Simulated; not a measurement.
# As2Rh2La2, PBE: a self-consistent calculation at fixed positions

Program: an electronic-structure code (development build), plane waves with its own PAW datasets. The cell matches entry 1532308 of the Crystallography Open Database, at 1.039 times its volume per atom.

## Input

Lengths are in Å, energies in eV and positions fractional. Keys for the starting density, mixing and convergence are left out.

```yaml
crystal:
  lattice:
    - [0.0, 4.240747, 0.0]
    - [4.240747, 0.0, 0.0]
    - [2.120374, 2.120374, -7.570954]
  atoms:
    - { symbol: As, position: [0.0, 0.0, 0.0] }
    - { symbol: As, position: [0.75, 0.25, 0.5] }
    - { symbol: Rh, position: [0.16511, 0.16511, 0.66978] }
    - { symbol: Rh, position: [0.91511, 0.41511, 0.16978] }
    - { symbol: La, position: [0.5808, 0.5808, 0.8384] }
    - { symbol: La, position: [0.3308, 0.8308, 0.3384] }
kpoints:
  mp_grid: { grid: [5, 5, 3], shift: [0.5, 0.5, 0.5] }
magnetization:
  spin_polarized: false
scf:
  occupations: { method: fermi_dirac }
  lower_state_search: "off"
hamiltonian:
  pseudopotentials: { kind: paw }
  xc: pbe
basis:
  ecutwfc: 420
```

## Result

- Free energy: -35025.1478 eV per cell, -5837.5246 eV per atom (its zero depends on the PAW datasets)
- Energy extrapolated to zero smearing: -35025.0919 eV per cell
- Valence electrons: 86
- k-points at the start of the run: 24
- Spin: not polarised

Electrons near each atom are the smooth valence density's integral over a sphere (radii in Å: As 1.40, Rh 1.40, La 1.40). The spheres may overlap, only waves up to 11 Å⁻¹ are summed, and the values aren't ionic charges.

| Atom | Electrons |
|---|---|
| As 1 | 14.32 |
| As 2 | 14.32 |
| Rh 3 | 16.37 |
| Rh 4 | 16.37 |
| La 5 | 8.18 |
| La 6 | 8.18 |

Long-wave Fourier components of the smooth valence density, as its integral over the cell times exp(-iG·r), in electrons:

| h k l | d, Å | Re | Im |
|---|---|---|---|
| 0 1 0 | 4.084 | 4.91 | -21.6 |
| 0 1 1 | 4.084 | 4.91 | 21.6 |
| 1 0 0 | 4.084 | 21.6 | 4.91 |
| 1 0 1 | 4.084 | 21.6 | -4.91 |
| 0 0 2 | 3.785 | 4.55 | -11.4 |
| 0 1 2 | 3.247 | -5.27 | -3.08 |
| 0 1 -1 | 3.247 | -5.27 | 3.08 |
| 1 0 2 | 3.247 | 3.08 | -5.27 |
| 1 0 -1 | 3.247 | 3.08 | 5.27 |
| 1 1 0 | 2.788 | 13.1 | -23.5 |
| 1 1 2 | 2.788 | 13.1 | 23.5 |
| 1 -1 1 | 2.788 | 13.1 | 23.5 |
| 1 -1 -1 | 2.788 | 13.1 | -23.5 |
| 0 1 3 | 2.465 | 24.3 | 5.57 |

This state isn't known to be the ground state.
